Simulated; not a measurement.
# Nd2Pb6, PBE: a self-consistent calculation at fixed positions

Program: an electronic-structure code (development build), plane waves with its own PAW datasets. The cell matches entry 1523882 of the Crystallography Open Database, at 1.025 times its volume per atom.

## Input

Lengths are in Å, energies in eV and positions fractional. Keys for the starting density, mixing and convergence are left out.

```yaml
crystal:
  lattice:
    - [4.89143951, 4.89143951, 0.0]
    - [4.89143951, -4.89143951, 0.0]
    - [0.0, 0.0, 4.89143951]
  symmetry: { detect: false, time_reversal: true }
  atoms:
    - { symbol: Nd, position: [0.0, 0.0, 0.0], spin: 3.0 }
    - { symbol: Nd, position: [0.5, 0.5, 0.0], spin: -3.0 }
    - { symbol: Pb, position: [0.25, 0.75, 0.5] }
    - { symbol: Pb, position: [0.75, 0.25, 0.5] }
    - { symbol: Pb, position: [0.25, 0.25, 0.5] }
    - { symbol: Pb, position: [0.75, 0.75, 0.5] }
    - { symbol: Pb, position: [0.0, 0.5, 0.0] }
    - { symbol: Pb, position: [0.5, 0.0, 0.0] }
kpoints:
  mp_grid: { grid: [3, 3, 4], shift: [0.0, 0.0, 0.0] }
magnetization:
  spin_polarized: true
scf:
  occupations: { method: fermi_dirac, width: 0.0105 }
  lower_state_search: "off"
hamiltonian:
  pseudopotentials: { kind: paw }
  xc: pbe
basis:
  ecutwfc: 420
```

## Result

- Free energy: -86103.7757 eV per cell, -10762.9720 eV per atom (its zero depends on the PAW datasets)
- Energy extrapolated to zero smearing: -86103.7744 eV per cell
- Valence electrons: 112
- k-points at the start of the run: 19
- Spin: collinear
- Total spin moment of the cell: about 0.0 μB

Electrons near each atom are the smooth valence density's integral over a sphere (radii in Å: Nd 1.40, Pb 1.40). The spheres may overlap, only waves up to 11 Å⁻¹ are summed, and the values aren't ionic charges. The spin moments are the program's own, from other spheres that don't overlap.

| Atom | Electrons | Spin moment, μB |
|---|---|---|
| Nd 1 | 11.57 | 3.50 |
| Nd 2 | 11.57 | -3.50 |
| Pb 3 | 12.05 | 0.00 |
| Pb 4 | 12.05 | 0.00 |
| Pb 5 | 12.05 | 0.00 |
| Pb 6 | 12.05 | 0.00 |
| Pb 7 | 12.04 | 0.00 |
| Pb 8 | 12.04 | 0.00 |

Long-wave Fourier components of the smooth valence density, as its integral over the cell times exp(-iG·r), in electrons:

| h k l | d, Å | Re | Im |
|---|---|---|---|
| 0 0 1 | 4.891 | -1.21 | 0.00 |
| 1 -1 0 | 4.891 | -1.23 | 0.00 |
| 1 1 0 | 4.891 | -1.23 | 0.00 |
| 0 2 0 | 3.459 | -1.81 | 0.00 |
| 1 -1 1 | 3.459 | -1.79 | 0.00 |
| 1 -1 -1 | 3.459 | -1.79 | 0.00 |
| 1 1 1 | 3.459 | -1.79 | 0.00 |
| 1 1 -1 | 3.459 | -1.79 | 0.00 |
| 2 0 0 | 3.459 | -1.81 | 0.00 |
| 0 2 1 | 2.824 | 54.1 | 0.00 |
| 0 2 -1 | 2.824 | 54.1 | 0.00 |
| 2 0 1 | 2.824 | 54.1 | 0.00 |
| 2 0 -1 | 2.824 | 54.1 | 0.00 |
| 0 0 2 | 2.446 | 44.8 | 0.00 |

This state isn't known to be the ground state. An open f shell has many self-consistent states, and a run often ends in a higher one.
